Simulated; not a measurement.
# Tb2As4Cu2, PBE: a self-consistent calculation at fixed positions

Program: an electronic-structure code (development build), plane waves with its own PAW datasets. The cell is strained, with displaced atoms. It was generated, and needn't be a real material.

## Input

Lengths are in Å, energies in eV and positions fractional. Keys for the starting density, mixing and convergence are left out.

```yaml
crystal:
  lattice:
    - [3.860889, 0.011264, -0.026073]
    - [0.011264, 3.972102, 0.02753]
    - [-0.066174, 0.069874, 9.77456]
  atoms:
    - { symbol: Tb, position: [0.24022, 0.254046, 0.2417], spin: 6.0 }
    - { symbol: Tb, position: [0.748261, 0.740387, 0.767488], spin: -6.0 }
    - { symbol: As, position: [0.736894, 0.278365, 0.999494] }
    - { symbol: As, position: [0.239962, 0.750919, 0.000182] }
    - { symbol: As, position: [0.75421, 0.727287, 0.342603] }
    - { symbol: As, position: [0.226507, 0.251829, 0.65446] }
    - { symbol: Cu, position: [0.765982, 0.222744, 0.495879], spin: 1.0 }
    - { symbol: Cu, position: [0.241537, 0.739587, 0.507149], spin: -1.0 }
kpoints:
  mp_grid: { grid: [5, 5, 2], shift: [0.5, 0.5, 0.0] }
magnetization:
  spin_polarized: true
scf:
  occupations: { method: fermi_dirac, width: 0.0119 }
hamiltonian:
  pseudopotentials: { kind: paw }
  xc: pbe
basis:
  ecutwfc: 420
```

## Result

- Free energy: -52568.5855 eV per cell, -6571.0732 eV per atom (its zero depends on the PAW datasets)
- Energy extrapolated to zero smearing: -52568.5838 eV per cell
- Valence electrons: 136
- k-points at the start of the run: 26
- Spin: collinear
- Total spin moment of the cell: about -0.1 μB

Electrons near each atom are the smooth valence density's integral over a sphere (radii in Å: Tb 1.40, As 1.40, Cu 1.40). The spheres may overlap, only waves up to 11 Å⁻¹ are summed, and the values aren't ionic charges. The spin moments are the program's own, from other spheres that don't overlap.

| Atom | Electrons | Spin moment, μB |
|---|---|---|
| Tb 1 | 16.78 | 5.86 |
| Tb 2 | 16.78 | -5.88 |
| As 3 | 14.05 | 0.00 |
| As 4 | 14.05 | -0.01 |
| As 5 | 14.33 | 0.00 |
| As 6 | 14.33 | 0.00 |
| Cu 7 | 18.75 | 0.00 |
| Cu 8 | 18.73 | 0.00 |

Long-wave Fourier components of the smooth valence density, as its integral over the cell times exp(-iG·r), in electrons:

| h k l | d, Å | Re | Im |
|---|---|---|---|
| 0 0 1 | 9.773 | -21.3 | 0.15 |
| 0 0 2 | 4.887 | 19.6 | 0.97 |
| 0 1 0 | 3.972 | -3.32 | 0.25 |
| 1 0 0 | 3.861 | 4.96 | 0.07 |
| 0 1 1 | 3.698 | -11.4 | 1.67 |
| 0 1 -1 | 3.662 | 5.85 | 0.33 |
| 1 0 -1 | 3.607 | 2.68 | 0.73 |
| 1 0 1 | 3.574 | -10.0 | 1.06 |
| 0 0 3 | 3.258 | 5.97 | 2.03 |
| 0 1 2 | 3.104 | -19.2 | -0.93 |
| 0 1 -2 | 3.061 | 21.8 | 1.40 |
| 1 0 -2 | 3.050 | 25.5 | 1.03 |
| 1 0 2 | 3.010 | -23.6 | -1.45 |
| 1 1 0 | 2.776 | 6.50 | -1.28 |

This state isn't known to be the ground state. An open f shell has many self-consistent states, and a run often ends in a higher one.
